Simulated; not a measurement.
# PbYb3, HSE06: a self-consistent calculation at fixed positions

Program: an electronic-structure code (development build), plane waves with its own PAW datasets. The cell is a crystal's, with a point defect. It was generated, and needn't be a real material.

## Input

Lengths are in Å, energies in eV and positions fractional. Keys for the starting density, mixing and convergence are left out.

```yaml
crystal:
  lattice:
    - [4.685547, 0.047057, 0.167453]
    - [0.047057, 4.802902, 0.069895]
    - [0.167453, 0.069895, 4.855561]
  atoms:
    - { symbol: Pb, position: [0.10459, 0.936075, 0.028447], spin: 0.0 }
    - { symbol: Yb, position: [0.920741, 0.543737, 0.478676], spin: 1.0 }
    - { symbol: Yb, position: [0.465448, 0.950123, 0.489995], spin: 1.0 }
    - { symbol: Yb, position: [0.558286, 0.56469, 0.963685], spin: 1.0 }
kpoints:
  mp_grid: { grid: [2, 2, 2], shift: [0, 0, 0] }
magnetization:
  spin_polarized: true
scf:
  occupations: { method: fermi_dirac, width: 0.0755 }
hamiltonian:
  pseudopotentials: { kind: paw }
  xc: hse06
basis:
  ecutwfc: 420
```

## Result

The hybrid ran on the mesh above. Its free energy and density were then corrected to a 4×4×4 mesh, by adding the change that a PBE run showed between the two meshes.

- Free energy: -53290.0442 eV per cell, -13322.5111 eV per atom (its zero depends on the PAW datasets)
- Valence electrons: 86
- k-points at the start of the run: 8
- Spin: collinear, with every site's spin moment under 0.01 μB

Electrons near each atom are the smooth valence density's integral over a sphere (radii in Å: Pb 1.40, Yb 1.40). The spheres may overlap, only waves up to 11 Å⁻¹ are summed, and the values aren't ionic charges.

| Atom | Electrons |
|---|---|
| Pb 1 | 12.36 |
| Yb 2 | 22.28 |
| Yb 3 | 22.28 |
| Yb 4 | 22.32 |

Long-wave Fourier components of the smooth valence density, as its integral over the cell times exp(-iG·r), in electrons:

| h k l | d, Å | Re | Im |
|---|---|---|---|
| 0 0 1 | 4.845 | -9.94 | -1.31 |
| 0 1 0 | 4.801 | -8.91 | 24.1 |
| 1 0 0 | 4.676 | -12.4 | 5.86 |
| 1 0 1 | 3.489 | -9.03 | -9.62 |
| 0 1 1 | 3.459 | -7.85 | -3.98 |
| 1 1 0 | 3.381 | -11.5 | -27.2 |
| 0 1 -1 | 3.364 | -7.89 | 3.71 |
| 1 -1 0 | 3.320 | -8.18 | -17.0 |
| 1 0 -1 | 3.253 | -6.00 | 2.41 |
| 1 1 1 | 2.869 | 48.6 | 3.26 |
| 1 -1 1 | 2.778 | 42.8 | 9.57 |
| 1 -1 -1 | 2.701 | 46.9 | -1.21 |
| 1 1 -1 | 2.686 | 43.8 | -5.16 |
| 0 0 2 | 2.422 | 46.2 | 9.94 |

This state isn't known to be the ground state.
